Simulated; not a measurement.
# Sc16P15As, PBE: a self-consistent calculation at fixed positions

Program: an electronic-structure code (development build), plane waves with its own PAW datasets. The cell is a crystal's, with a point defect. It was generated, and needn't be a real material. It carries a charge of -1 e.

## Input

Lengths are in Å, energies in eV and positions fractional. Keys for the starting density, mixing and convergence are left out.

```yaml
crystal:
  lattice:
    - [2.778843, -2.738334, 5.308025]
    - [0.185039, -7.604199, -2.44113]
    - [11.07209, 2.406986, -2.798045]
  atoms:
    - { symbol: Sc, position: [0.00123, 0.989788, 0.99228] }
    - { symbol: Sc, position: [0.969122, 0.764727, 0.2589] }
    - { symbol: Sc, position: [0.980321, 0.500752, 0.491707] }
    - { symbol: Sc, position: [0.996716, 0.25979, 0.741623] }
    - { symbol: Sc, position: [0.519459, 0.330914, 0.612575] }
    - { symbol: Sc, position: [0.519878, 0.111434, 0.890655] }
    - { symbol: Sc, position: [0.4955, 0.877677, 0.114683] }
    - { symbol: Sc, position: [0.493091, 0.636648, 0.361508] }
    - { symbol: Sc, position: [0.742615, 0.211159, 0.31234] }
    - { symbol: Sc, position: [0.766484, 0.943382, 0.559536] }
    - { symbol: Sc, position: [0.791153, 0.692867, 0.823544] }
    - { symbol: Sc, position: [0.747355, 0.435071, 0.042897] }
    - { symbol: Sc, position: [0.257293, 0.546297, 0.932422] }
    - { symbol: Sc, position: [0.261841, 0.308284, 0.197028] }
    - { symbol: Sc, position: [0.247, 0.096224, 0.443306] }
    - { symbol: Sc, position: [0.243118, 0.827372, 0.693075] }
    - { symbol: P, position: [0.359513, 0.574562, 0.158719] }
    - { symbol: P, position: [0.374074, 0.341034, 0.391981] }
    - { symbol: P, position: [0.395838, 0.068632, 0.660142] }
    - { symbol: As, position: [0.358799, 0.840727, 0.88938] }
    - { symbol: P, position: [0.853106, 0.009598, 0.794209] }
    - { symbol: P, position: [0.871025, 0.742115, 0.041597] }
    - { symbol: P, position: [0.876395, 0.471765, 0.290515] }
    - { symbol: P, position: [0.862628, 0.212658, 0.524579] }
    - { symbol: P, position: [0.135908, 0.778855, 0.462484] }
    - { symbol: P, position: [0.112144, 0.534619, 0.721501] }
    - { symbol: P, position: [0.137897, 0.274189, 0.9862] }
    - { symbol: P, position: [0.143352, 0.999973, 0.221714] }
    - { symbol: P, position: [0.621368, 0.182242, 0.102565] }
    - { symbol: P, position: [0.618297, 0.910757, 0.359069] }
    - { symbol: P, position: [0.616112, 0.656607, 0.604214] }
    - { symbol: P, position: [0.644853, 0.39183, 0.855572] }
kpoints:
  mp_grid: { grid: [3, 3, 2], shift: [0.5, 0.0, 0.0] }
magnetization:
  spin_polarized: false
scf:
  occupations: { method: fermi_dirac, width: 0.015 }
  lower_state_search: "off"
hamiltonian:
  pseudopotentials: { kind: paw }
  xc: pbe
total_charge: -1
basis:
  ecutwfc: 420
```

## Result

- Free energy: -50395.2820 eV per cell, -1574.8526 eV per atom (its zero depends on the PAW datasets)
- Energy extrapolated to zero smearing: -50395.2793 eV per cell
- Valence electrons: 267
- k-points at the start of the run: 10
- Spin: not polarised

Electrons near each atom are the smooth valence density's integral over a sphere (radii in Å: Sc 1.40, P 1.39, As 1.40). The spheres may overlap, only waves up to 11 Å⁻¹ are summed, and the values aren't ionic charges.

| Atom | Electrons |
|---|---|
| Sc 1 | 9.78 |
| Sc 2 | 9.77 |
| Sc 3 | 9.66 |
| Sc 4 | 9.71 |
| Sc 5 | 9.67 |
| Sc 6 | 9.85 |
| Sc 7 | 9.60 |
| Sc 8 | 9.70 |
| Sc 9 | 9.72 |
| Sc 10 | 9.74 |
| Sc 11 | 9.65 |
| Sc 12 | 9.77 |
| Sc 13 | 9.61 |
| Sc 14 | 9.85 |
| Sc 15 | 9.72 |
| Sc 16 | 9.79 |
| P 17 | 4.68 |
| P 18 | 4.86 |
| P 19 | 4.79 |
| As 20 | 14.44 |
| P 21 | 4.84 |
| P 22 | 4.78 |
| P 23 | 4.77 |
| P 24 | 4.91 |
| P 25 | 4.65 |
| P 26 | 4.73 |
| P 27 | 4.66 |
| P 28 | 4.68 |
| P 29 | 4.77 |
| P 30 | 4.72 |
| P 31 | 4.52 |
| P 32 | 4.77 |

Long-wave Fourier components of the smooth valence density, as the integral over the cell of the density times exp(-iG·r), in electrons:

| h k l | d, Å | Re | Im |
|---|---|---|---|
| 0 0 1 | 11.497 | 8.23 | 5.05 |
| 0 1 0 | 7.827 | 8.60 | 3.46 |
| 0 1 -1 | 6.875 | 8.85 | 2.19 |
| 1 0 0 | 6.440 | -4.83 | -2.98 |
| 0 1 1 | 6.129 | -2.08 | 16.6 |
| 1 0 1 | 5.987 | -3.59 | -5.40 |
| 0 0 2 | 5.749 | 5.03 | 16.3 |
| 1 1 0 | 5.460 | 1.56 | -4.49 |
| 1 0 -1 | 5.311 | -9.16 | -6.53 |
| 1 1 1 | 4.996 | 10.3 | -2.28 |
| 0 1 -2 | 4.931 | 12.6 | -2.55 |
| 1 1 -1 | 4.870 | -2.40 | -7.89 |
| 1 0 2 | 4.622 | 1.99 | 0.46 |
| 1 -1 0 | 4.597 | -12.5 | -4.96 |

This state isn't known to be the ground state.
